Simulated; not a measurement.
# Re4F8, a composed functional: a self-consistent calculation at fixed positions

Program: an electronic-structure code (development build), plane waves with its own PAW datasets. The cell is a known structure type with other elements put in, at an estimated volume. It was generated, and needn't be a real material.

## Input

Lengths are in Å, energies in eV and positions fractional. Keys for the starting density, mixing and convergence are left out.

```yaml
crystal:
  lattice:
    - [3.809519, 0.0, 0.0]
    - [0.0, 6.732385, 0.0]
    - [-1.903856, 0.0, 4.838175]
  atoms:
    - { symbol: Re, position: [0.3549, 0.34041, 0.19965] }
    - { symbol: Re, position: [0.6451, 0.84041, 0.30035] }
    - { symbol: Re, position: [0.6451, 0.65959, 0.80035] }
    - { symbol: Re, position: [0.3549, 0.15959, 0.69965] }
    - { symbol: F, position: [0.194, 0.038, 0.0311] }
    - { symbol: F, position: [0.806, 0.538, 0.4689] }
    - { symbol: F, position: [0.806, 0.962, 0.9689] }
    - { symbol: F, position: [0.194, 0.462, 0.5311] }
    - { symbol: F, position: [0.259, 0.6381, 0.024] }
    - { symbol: F, position: [0.741, 0.1381, 0.476] }
    - { symbol: F, position: [0.741, 0.3619, 0.976] }
    - { symbol: F, position: [0.259, 0.8619, 0.524] }
kpoints:
  mp_grid: { grid: [5, 3, 4], shift: [0.5, 0.0, 0.5] }
magnetization:
  spin_polarized: false
scf:
  occupations: { method: fermi_dirac }
  lower_state_search: "off"
hamiltonian:
  pseudopotentials: { kind: paw }
  xc: { exchange: r2scan, correlation: pbe }
basis:
  ecutwfc: 500
```

## Result

- Free energy: -49961.5773 eV per cell, -4163.4648 eV per atom (its zero depends on the PAW datasets)
- Energy extrapolated to zero smearing: -49961.4152 eV per cell
- Valence electrons: 116
- k-points at the start of the run: 20
- Spin: not polarised

Electrons near each atom are the smooth valence density's integral over a sphere (radii in Å: Re 1.40, F 0.96). The spheres may overlap, only waves up to 11 Å⁻¹ are summed, and the values aren't ionic charges.

| Atom | Electrons |
|---|---|
| Re 1 | 13.60 |
| Re 2 | 13.60 |
| Re 3 | 13.60 |
| Re 4 | 13.60 |
| F 5 | 6.94 |
| F 6 | 6.94 |
| F 7 | 6.94 |
| F 8 | 6.94 |
| F 9 | 6.82 |
| F 10 | 6.82 |
| F 11 | 6.82 |
| F 12 | 6.82 |

Long-wave Fourier components of the smooth valence density, as its integral over the cell times exp(-iG·r), in electrons:

| h k l | d, Å | Re | Im |
|---|---|---|---|
| 0 1 1 | 3.929 | 0.66 | 0.00 |
| 0 1 -1 | 3.929 | 0.66 | 0.00 |
| 1 0 0 | 3.545 | -16.8 | 0.00 |
| 0 2 0 | 3.366 | 0.63 | 0.00 |
| 1 1 0 | 3.137 | -11.5 | 0.00 |
| 1 -1 0 | 3.137 | 11.5 | 0.00 |
| 1 1 -1 | 3.136 | -0.61 | 0.00 |
| 1 -1 -1 | 3.136 | -0.61 | 0.00 |
| 0 2 1 | 2.763 | 20.9 | 0.00 |
| 0 2 -1 | 2.763 | -20.9 | 0.00 |
| 1 0 -2 | 2.461 | 41.9 | 0.00 |
| 1 2 0 | 2.441 | 12.6 | 0.00 |
| 1 -2 0 | 2.441 | 12.6 | 0.00 |
| 1 2 -1 | 2.441 | -6.49 | 0.00 |

This state isn't known to be the ground state.
